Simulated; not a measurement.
# S3Bi2, r2SCAN: a self-consistent calculation at fixed positions

Program: an electronic-structure code (development build), plane waves with its own PAW datasets. The cell is a known structure type with other elements put in, then strained and with its atoms displaced. It was generated, and needn't be a real material.

## Input

Lengths are in Å, energies in eV and positions fractional. Keys for the starting density, mixing and convergence are left out.

```yaml
crystal:
  lattice:
    - [0.797633, -3.745768, -0.023664]
    - [0.829451, -1.80169, -3.368176]
    - [8.172091, 3.703962, -0.089949]
  atoms:
    - { symbol: S, position: [0.396602, 0.729408, 0.598642] }
    - { symbol: S, position: [0.56468, 0.207907, 0.361749] }
    - { symbol: S, position: [0.022795, 0.939577, 0.001864] }
    - { symbol: Bi, position: [0.808792, 0.583679, 0.188666] }
    - { symbol: Bi, position: [0.312677, 0.40299, 0.804618] }
kpoints:
  mp_grid: { grid: [6, 5, 2], shift: [0.5, 0.0, 0.5] }
magnetization:
  spin_polarized: false
scf:
  occupations: { method: gaussian, width: 0.1 }
  lower_state_search: "off"
hamiltonian:
  pseudopotentials: { kind: paw }
  xc: r2scan
basis:
  ecutwfc: 500
```

## Result

- Free energy: -27539.7531 eV per cell, -5507.9506 eV per atom (its zero depends on the PAW datasets)
- Energy extrapolated to zero smearing: -27539.7531 eV per cell
- Valence electrons: 48
- k-points at the start of the run: 30
- Spin: not polarised

Electrons near each atom are the smooth valence density's integral over a sphere (radii in Å: S 1.32, Bi 1.40). The spheres may overlap, only waves up to 11 Å⁻¹ are summed, and the values aren't ionic charges.

| Atom | Electrons |
|---|---|
| S 1 | 5.26 |
| S 2 | 5.28 |
| S 3 | 5.51 |
| Bi 4 | 12.81 |
| Bi 5 | 12.83 |

Long-wave Fourier components of the smooth valence density, as its integral over the cell times exp(-iG·r), in electrons:

| h k l | d, Å | Re | Im |
|---|---|---|---|
| 0 0 1 | 8.678 | 7.11 | -0.83 |
| 0 0 2 | 4.339 | -11.1 | -0.69 |
| 0 1 0 | 3.351 | -11.4 | 0.57 |
| 1 1 0 | 3.325 | -3.10 | 4.59 |
| 1 0 -1 | 3.292 | -10.1 | 5.83 |
| 0 1 1 | 3.285 | 2.13 | -0.07 |
| 1 1 -1 | 3.242 | 6.97 | -3.95 |
| 1 0 0 | 3.207 | -2.27 | -0.95 |
| 0 1 -1 | 2.988 | -6.85 | 0.97 |
| 1 1 1 | 2.983 | -10.7 | 6.00 |
| 1 0 -2 | 2.964 | -4.49 | 3.62 |
| 0 0 3 | 2.893 | -7.98 | 0.27 |
| 0 1 2 | 2.853 | 21.3 | 4.20 |
| 1 1 -2 | 2.813 | 19.6 | -4.19 |

This state isn't known to be the ground state.
